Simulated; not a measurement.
# CoB2N2Se2, CAM-B3LYP: a self-consistent calculation at fixed positions

Program: an electronic-structure code (development build), plane waves with its own PAW datasets. The cell is a known structure type with other elements put in, at an estimated volume. It was generated, and needn't be a real material.

## Input

Lengths are in Å, energies in eV and positions fractional. Keys for the starting density, mixing and convergence are left out.

```yaml
crystal:
  lattice:
    - [0.0, 3.833749, 0.0]
    - [5.452562, -1.916874, 0.0]
    - [1.734472, 0.0, -6.104282]
  atoms:
    - { symbol: Co, position: [0.0, 0.0, 0.0] }
    - { symbol: B, position: [0.76443, 0.52886, 0.78138] }
    - { symbol: B, position: [0.23557, 0.47114, 0.21862] }
    - { symbol: "N", position: [0.86195, 0.7239, 0.82706] }
    - { symbol: "N", position: [0.13805, 0.2761, 0.17294] }
    - { symbol: Se, position: [0.61852, 0.23704, 0.73194] }
    - { symbol: Se, position: [0.38148, 0.76296, 0.26806] }
kpoints:
  mp_grid: { grid: [3, 2, 2], shift: [0, 0, 0] }
magnetization:
  spin_polarized: false
scf:
  occupations: { method: fermi_dirac, width: 0.0157 }
hamiltonian:
  pseudopotentials: { kind: paw }
  xc: cam_b3lyp
total_charge: -1
basis:
  ecutwfc: 420
```

## Result

The hybrid ran on the mesh above. Its free energy and density were then corrected to a 5×4×3 mesh, by adding the change that a BLYP run showed between the two meshes.

- Free energy: -17171.2364 eV per cell, -2453.0338 eV per atom (its zero depends on the PAW datasets)
- Valence electrons: 66
- k-points at the start of the run: 8
- Spin: not polarised

Electrons near each atom are the smooth valence density's integral over a sphere (radii in Å: Co 1.39, B 1.15, N 1.02, Se 1.40). The spheres may overlap, only waves up to 11 Å⁻¹ are summed, and the values aren't ionic charges.

| Atom | Electrons |
|---|---|
| Co 1 | 16.34 |
| B 2 | 4.68 |
| B 3 | 4.68 |
| N 4 | 5.25 |
| N 5 | 5.25 |
| Se 6 | 15.43 |
| Se 7 | 15.43 |

Long-wave Fourier components of the smooth valence density, as its integral over the cell times exp(-iG·r), in electrons:

| h k l | d, Å | Re | Im |
|---|---|---|---|
| 0 0 1 | 6.104 | 17.6 | 0.00 |
| 0 1 0 | 5.245 | 11.4 | 0.00 |
| 0 1 1 | 4.657 | 30.7 | 0.00 |
| 1 0 0 | 3.601 | 1.18 | 0.00 |
| 1 -1 0 | 3.601 | 1.18 | 0.00 |
| 0 1 -1 | 3.530 | -4.36 | 0.00 |
| 1 0 1 | 3.237 | -6.26 | 0.00 |
| 1 -1 -1 | 3.237 | -6.26 | 0.00 |
| 0 0 2 | 3.052 | -15.5 | 0.00 |
| 0 1 2 | 3.021 | 3.17 | 0.00 |
| 1 0 -1 | 2.981 | 38.3 | 0.00 |
| 1 -1 1 | 2.981 | 38.3 | 0.00 |
| 0 2 1 | 2.691 | 17.8 | 0.00 |
| 0 2 0 | 2.623 | -12.0 | 0.00 |

This state isn't known to be the ground state.
